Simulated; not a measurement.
# Cr2O2Cl2, a composed functional: a self-consistent calculation at fixed positions

Program: an electronic-structure code (development build), plane waves with its own PAW datasets. The cell is a known structure type with other elements put in, at an estimated volume. It was generated, and needn't be a real material.

## Input

Lengths are in Å, energies in eV and positions fractional. Keys for the starting density, mixing and convergence are left out.

```yaml
crystal:
  lattice:
    - [3.705161, 0.0, 0.0]
    - [0.0, 3.099943, 0.0]
    - [0.0, 0.0, 8.018417]
  atoms:
    - { symbol: Cr, position: [0.25, 0.25, 0.102] }
    - { symbol: Cr, position: [0.75, 0.75, 0.898] }
    - { symbol: O, position: [0.25, 0.75, 0.965] }
    - { symbol: O, position: [0.75, 0.25, 0.035] }
    - { symbol: Cl, position: [0.25, 0.75, 0.32] }
    - { symbol: Cl, position: [0.75, 0.25, 0.68] }
kpoints:
  mp_grid: { grid: [3, 4, 2], shift: [0, 0, 0] }
magnetization:
  spin_polarized: false
scf:
  occupations: { method: fermi_dirac }
hamiltonian:
  pseudopotentials: { kind: paw }
  xc: { preset: r2scan0, exx: 0.11 }
basis:
  ecutwfc: 500
```

## Result

The hybrid ran on the mesh above. Its free energy and density were then corrected to a 5×6×3 mesh, by adding the change that an r2SCAN run showed between the two meshes.

- Free energy: -10068.2592 eV per cell, -1678.0432 eV per atom (its zero depends on the PAW datasets)
- Valence electrons: 54
- k-points at the start of the run: 12
- Spin: not polarised

Electrons near each atom are the smooth valence density's integral over a sphere (radii in Å: Cr 1.40, O 0.95, Cl 1.28). The spheres may overlap, only waves up to 11 Å⁻¹ are summed, and the values aren't ionic charges.

| Atom | Electrons |
|---|---|
| Cr 1 | 14.33 |
| Cr 2 | 14.33 |
| O 3 | 5.90 |
| O 4 | 5.90 |
| Cl 5 | 6.29 |
| Cl 6 | 6.29 |

Long-wave Fourier components of the smooth valence density, as its integral over the cell times exp(-iG·r), in electrons:

| h k l | d, Å | Re | Im |
|---|---|---|---|
| 0 0 1 | 8.018 | 26.6 | 0.00 |
| 0 0 2 | 4.009 | 9.35 | 0.00 |
| 1 0 1 | 3.363 | -17.1 | 0.00 |
| 1 0 -1 | 3.363 | 17.1 | 0.00 |
| 0 1 1 | 2.891 | -6.58 | 0.00 |
| 0 1 -1 | 2.891 | 6.58 | 0.00 |
| 1 0 2 | 2.721 | -8.63 | 0.00 |
| 1 0 -2 | 2.721 | 8.63 | 0.00 |
| 0 0 3 | 2.673 | 6.27 | 0.00 |
| 0 1 2 | 2.452 | -22.3 | 0.00 |
| 0 1 -2 | 2.452 | 22.3 | 0.00 |
| 1 1 0 | 2.378 | -3.55 | 0.00 |
| 1 -1 0 | 2.378 | 3.55 | 0.00 |
| 1 1 1 | 2.280 | -6.76 | 0.00 |

This state isn't known to be the ground state.
